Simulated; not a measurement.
# N2Ag2O2C2, PBE0: a self-consistent calculation at fixed positions

Program: an electronic-structure code (development build), plane waves with its own PAW datasets. The cell matches entry 2310529 of the Crystallography Open Database, at 0.982 times its volume per atom.

## Input

Lengths are in Å, energies in eV and positions fractional. Keys for the starting density, mixing and convergence are left out.

```yaml
crystal:
  lattice:
    - [5.439836, 0.0, 0.0]
    - [0.0, 6.333389, 0.0]
    - [0.0, 0.0, 3.395301]
  atoms:
    - { symbol: "N", position: [0.7865, 0.25, 0.2211] }
    - { symbol: "N", position: [0.2135, 0.75, 0.7789] }
    - { symbol: Ag, position: [0.0, 0.0, 0.0] }
    - { symbol: Ag, position: [0.0, 0.5, 0.0] }
    - { symbol: O, position: [0.3772, 0.25, 0.4415] }
    - { symbol: O, position: [0.6228, 0.75, 0.5585] }
    - { symbol: C, position: [0.5792, 0.25, 0.3259] }
    - { symbol: C, position: [0.4208, 0.75, 0.6741] }
kpoints:
  mp_grid: { grid: [2, 2, 3], shift: [0, 0, 0] }
magnetization:
  spin_polarized: false
scf:
  occupations: { method: fermi_dirac }
hamiltonian:
  pseudopotentials: { kind: paw }
  xc: pbe0
basis:
  ecutwfc: 420
```

## Result

The hybrid ran on the mesh above. Its free energy and density were then corrected to a 4×3×5 mesh, by adding the change that a PBE run showed between the two meshes.

- Free energy: -17587.6612 eV per cell, -2198.4577 eV per atom (its zero depends on the PAW datasets)
- Valence electrons: 68
- k-points at the start of the run: 8
- Spin: not polarised

Electrons near each atom are the smooth valence density's integral over a sphere (radii in Å: N 1.02, Ag 1.40, O 0.95, C 1.06). The spheres may overlap, only waves up to 11 Å⁻¹ are summed, and the values aren't ionic charges.

| Atom | Electrons |
|---|---|
| N 1 | 5.49 |
| N 2 | 5.49 |
| Ag 3 | 18.08 |
| Ag 4 | 18.08 |
| O 5 | 6.06 |
| O 6 | 6.06 |
| C 7 | 5.77 |
| C 8 | 5.77 |

Long-wave Fourier components of the smooth valence density, as its integral over the cell times exp(-iG·r), in electrons:

| h k l | d, Å | Re | Im |
|---|---|---|---|
| 1 0 0 | 5.440 | 21.7 | 0.00 |
| 1 1 0 | 4.127 | 3.51 | 0.00 |
| 1 -1 0 | 4.127 | -3.51 | 0.00 |
| 0 0 1 | 3.395 | 17.7 | 0.00 |
| 0 2 0 | 3.167 | 5.47 | 0.00 |
| 0 1 1 | 2.992 | -13.6 | 0.00 |
| 0 1 -1 | 2.992 | 13.6 | 0.00 |
| 1 0 1 | 2.880 | 38.1 | 0.00 |
| 1 0 -1 | 2.880 | 26.3 | 0.00 |
| 1 2 0 | 2.737 | 31.5 | 0.00 |
| 1 -2 0 | 2.737 | 31.5 | 0.00 |
| 2 0 0 | 2.720 | 19.8 | 0.00 |
| 1 1 1 | 2.622 | 9.02 | 0.00 |
| 1 1 -1 | 2.622 | 2.02 | 0.00 |

This state isn't known to be the ground state.
